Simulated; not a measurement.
# PbTiO3, B3LYP: a self-consistent calculation at fixed positions

Program: an electronic-structure code (development build), plane waves with its own PAW datasets. The cell matches entry 9011192 of the Crystallography Open Database, at 1.042 times its volume per atom.

## Input

Lengths are in Å, energies in eV and positions fractional. Keys for the starting density, mixing and convergence are left out.

```yaml
crystal:
  lattice:
    - [3.95927863, 0.0, 0.0]
    - [0.0, 3.95927863, 0.0]
    - [0.0, 0.0, 4.21376747]
  atoms:
    - { symbol: Pb, position: [0.0, 0.0, 0.0] }
    - { symbol: Ti, position: [0.5, 0.5, 0.539], spin: 1.0 }
    - { symbol: O, position: [0.5, 0.5, 0.114] }
    - { symbol: O, position: [0.5, 0.0, 0.617] }
    - { symbol: O, position: [0.0, 0.5, 0.617] }
kpoints:
  mp_grid: { grid: [3, 3, 3], shift: [0, 0, 0] }
magnetization:
  spin_polarized: true
scf:
  occupations: { method: fermi_dirac }
hamiltonian:
  pseudopotentials: { kind: paw }
  xc: b3lyp
basis:
  ecutwfc: 420
```

## Result

The hybrid ran on the mesh above. Its free energy and density were then corrected to a 5×5×4 mesh, by adding the change that a BLYP run showed between the two meshes.

- Free energy: -16139.3815 eV per cell, -3227.8763 eV per atom (its zero depends on the PAW datasets)
- Valence electrons: 44
- k-points at the start of the run: 6
- Spin: collinear, with every site's spin moment under 0.01 μB

Electrons near each atom are the smooth valence density's integral over a sphere (radii in Å: Pb 1.40, Ti 1.40, O 0.95). The spheres may overlap, only waves up to 11 Å⁻¹ are summed, and the values aren't ionic charges.

| Atom | Electrons |
|---|---|
| Pb 1 | 11.79 |
| Ti 2 | 11.73 |
| O 3 | 5.71 |
| O 4 | 5.73 |
| O 5 | 5.73 |

Long-wave Fourier components of the smooth valence density, as its integral over the cell times exp(-iG·r), in electrons:

| h k l | d, Å | Re | Im |
|---|---|---|---|
| 0 0 1 | 4.214 | -2.68 | 5.68 |
| 0 1 0 | 3.959 | -4.32 | 0.00 |
| 1 0 0 | 3.959 | -4.32 | 0.00 |
| 0 1 1 | 2.885 | 10.5 | 1.23 |
| 0 1 -1 | 2.885 | 10.5 | -1.23 |
| 1 0 1 | 2.885 | 10.5 | 1.23 |
| 1 0 -1 | 2.885 | 10.5 | -1.23 |
| 1 1 0 | 2.800 | 9.28 | 0.00 |
| 1 -1 0 | 2.800 | 9.28 | 0.00 |
| 1 1 1 | 2.332 | 8.25 | -6.05 |
| 1 1 -1 | 2.332 | 8.25 | 6.05 |
| 1 -1 1 | 2.332 | 8.25 | -6.05 |
| 1 -1 -1 | 2.332 | 8.25 | 6.05 |
| 0 0 2 | 2.107 | 10.2 | -12.2 |

This state isn't known to be the ground state. A hybrid can settle in a wrong state on a partly filled d or f shell, so these values are doubtful.
